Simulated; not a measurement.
# TmF2, PBEsol +U with spin-orbit coupling: a self-consistent calculation at fixed positions

Program: an electronic-structure code (development build), plane waves with its own PAW datasets. The cell is a known structure type with other elements put in, at an estimated volume, with no exact symmetry. It was generated, and needn't be a real material.

## Input

Lengths are in Å, energies in eV and positions fractional. Keys for the starting density, mixing and convergence are left out.

```yaml
crystal:
  lattice:
    - [0.0, 2.86472261, 2.86472261]
    - [2.86472261, 0.0, 2.86472261]
    - [2.86472261, 2.86472261, 0.0]
  atoms:
    - { symbol: Tm, position: [0.003002685, 0.002442421, 0.996172965] }
    - { symbol: F, position: [0.255338878, 0.259124009, 0.242491108] }
    - { symbol: F, position: [0.750432021, 0.740758446, 0.747185725] }
kpoints:
  mp_grid: { grid: [5, 5, 5], shift: [0.0, 0.0, 0.0] }
magnetization:
  noncollinear: true
  spin_orbit: true
scf:
  occupations: { method: gaussian, width: 0.0106 }
hamiltonian:
  pseudopotentials: { kind: paw_fr }
  xc: pbesol
  hubbard:
    projectors: all-electron-ortho-atomic
    sites: [{ species: Tm, l: f, u_eff: 4.19 }]
basis:
  ecutwfc: 420
```

## Result

- Free energy: -14415.1850 eV per cell, -4805.0617 eV per atom (its zero depends on the PAW datasets)
- Energy extrapolated to zero smearing: -14415.1825 eV per cell
- Valence electrons: 37
- k-points at the start of the run: 63
- Spin: spinor wavefunctions, with every site's spin moment under 0.01 μB

Electrons near each atom are the smooth valence density's integral over a sphere (radii in Å: Tm 1.40, F 0.96). The spheres may overlap, only waves up to 11 Å⁻¹ are summed, and the values aren't ionic charges.

| Atom | Electrons |
|---|---|
| Tm 1 | 20.83 |
| F 2 | 6.68 |
| F 3 | 6.68 |

Eigenvalues of the Hubbard occupation matrices (spin and orbital together):

- Tm 1 4f: 0.43 0.43 1.00 1.00 1.00 1.00 1.00 1.00 1.00 1.00 1.00 1.00 1.00 1.00

Long-wave Fourier components of the smooth valence density, as its integral over the cell times exp(-iG·r), in electrons:

| h k l | d, Å | Re | Im |
|---|---|---|---|
| 0 1 0 | 3.308 | 16.1 | -0.26 |
| 1 0 0 | 3.308 | 16.5 | -0.31 |
| 0 0 1 | 3.308 | 16.9 | 0.41 |
| 1 1 1 | 3.308 | 17.4 | -0.16 |
| 0 1 1 | 2.865 | 4.76 | -0.22 |
| 1 0 1 | 2.865 | 4.75 | -0.07 |
| 1 1 0 | 2.865 | 4.76 | -0.34 |
| 0 1 -1 | 2.026 | 20.0 | -0.73 |
| 1 0 -1 | 2.026 | 20.0 | -0.92 |
| 1 1 2 | 2.026 | 20.0 | 0.55 |
| 1 2 1 | 2.026 | 19.9 | -0.18 |
| 1 -1 0 | 2.026 | 20.0 | -0.19 |
| 2 1 1 | 2.026 | 20.0 | -0.37 |
| 0 2 1 | 1.728 | 10.7 | -0.04 |

A later search on this cell and these settings reached a state 408 meV per atom lower, so the state above isn't the ground state. An open f shell has many self-consistent states, and a run often ends in a higher one.
